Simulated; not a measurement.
# Ta2C6Li2, r2SCAN: a self-consistent calculation at fixed positions

Program: an electronic-structure code (development build), plane waves with its own PAW datasets. The cell is a known structure type with other elements put in, at an estimated volume. It was generated, and needn't be a real material.

## Input

Lengths are in Å, energies in eV and positions fractional. Keys for the starting density, mixing and convergence are left out.

```yaml
crystal:
  lattice:
    - [5.085102, 0.0, 0.0]
    - [-2.542551, 4.403828, 0.0]
    - [-2.542551, 1.467943, 4.532932]
  atoms:
    - { symbol: Ta, position: [0.0013, 0.9987, 0.0039] }
    - { symbol: Ta, position: [0.5013, 0.4987, 0.5039] }
    - { symbol: C, position: [0.1203, 0.2742, 0.2103] }
    - { symbol: C, position: [0.7258, 0.6358, 0.2103] }
    - { symbol: C, position: [0.3642, 0.8797, 0.2103] }
    - { symbol: C, position: [0.2258, 0.3797, 0.7103] }
    - { symbol: C, position: [0.8642, 0.7742, 0.7103] }
    - { symbol: C, position: [0.6203, 0.1358, 0.7103] }
    - { symbol: Li, position: [0.282, 0.718, 0.846] }
    - { symbol: Li, position: [0.782, 0.218, 0.346] }
kpoints:
  mp_grid: { grid: [4, 4, 4], shift: [0.0, 0.0, 0.0] }
magnetization:
  spin_polarized: false
scf:
  occupations: { method: fermi_dirac }
  lower_state_search: "off"
hamiltonian:
  pseudopotentials: { kind: paw }
  xc: r2scan
basis:
  ecutwfc: 500
```

## Result

- Free energy: -21788.7756 eV per cell, -2178.8776 eV per atom (its zero depends on the PAW datasets)
- Energy extrapolated to zero smearing: -21788.6748 eV per cell
- Valence electrons: 56
- k-points at the start of the run: 13
- Spin: not polarised

Electrons near each atom are the smooth valence density's integral over a sphere (radii in Å: Ta 1.40, C 1.06, Li 1.40). The spheres may overlap, only waves up to 11 Å⁻¹ are summed, and the values aren't ionic charges.

| Atom | Electrons |
|---|---|
| Ta 1 | 12.81 |
| Ta 2 | 12.81 |
| C 3 | 3.81 |
| C 4 | 3.81 |
| C 5 | 3.81 |
| C 6 | 3.81 |
| C 7 | 3.81 |
| C 8 | 3.81 |
| Li 9 | 3.64 |
| Li 10 | 3.64 |

Long-wave Fourier components of the smooth valence density, as its integral over the cell times exp(-iG·r), in electrons:

| h k l | d, Å | Re | Im |
|---|---|---|---|
| 0 1 1 | 3.696 | 14.7 | 2.43 |
| 1 0 -1 | 3.696 | 14.7 | -2.43 |
| 1 -1 0 | 3.696 | 14.7 | 2.43 |
| 0 1 -1 | 2.691 | 12.2 | 3.10 |
| 1 0 1 | 2.691 | 12.2 | -3.10 |
| 1 -1 -2 | 2.691 | 12.2 | 3.10 |
| 1 1 0 | 2.543 | 8.83 | 0.00 |
| 1 -2 -1 | 2.543 | 8.83 | 0.00 |
| 2 -1 -1 | 2.543 | 8.83 | 0.00 |
| 0 0 2 | 2.267 | -0.36 | -1.81 |
| 1 1 1 | 2.217 | -6.84 | -1.78 |
| 1 1 -1 | 2.217 | 6.84 | -1.78 |
| 1 -2 0 | 2.217 | -6.84 | -1.78 |
| 1 -2 -2 | 2.217 | 6.84 | -1.78 |

This state isn't known to be the ground state.
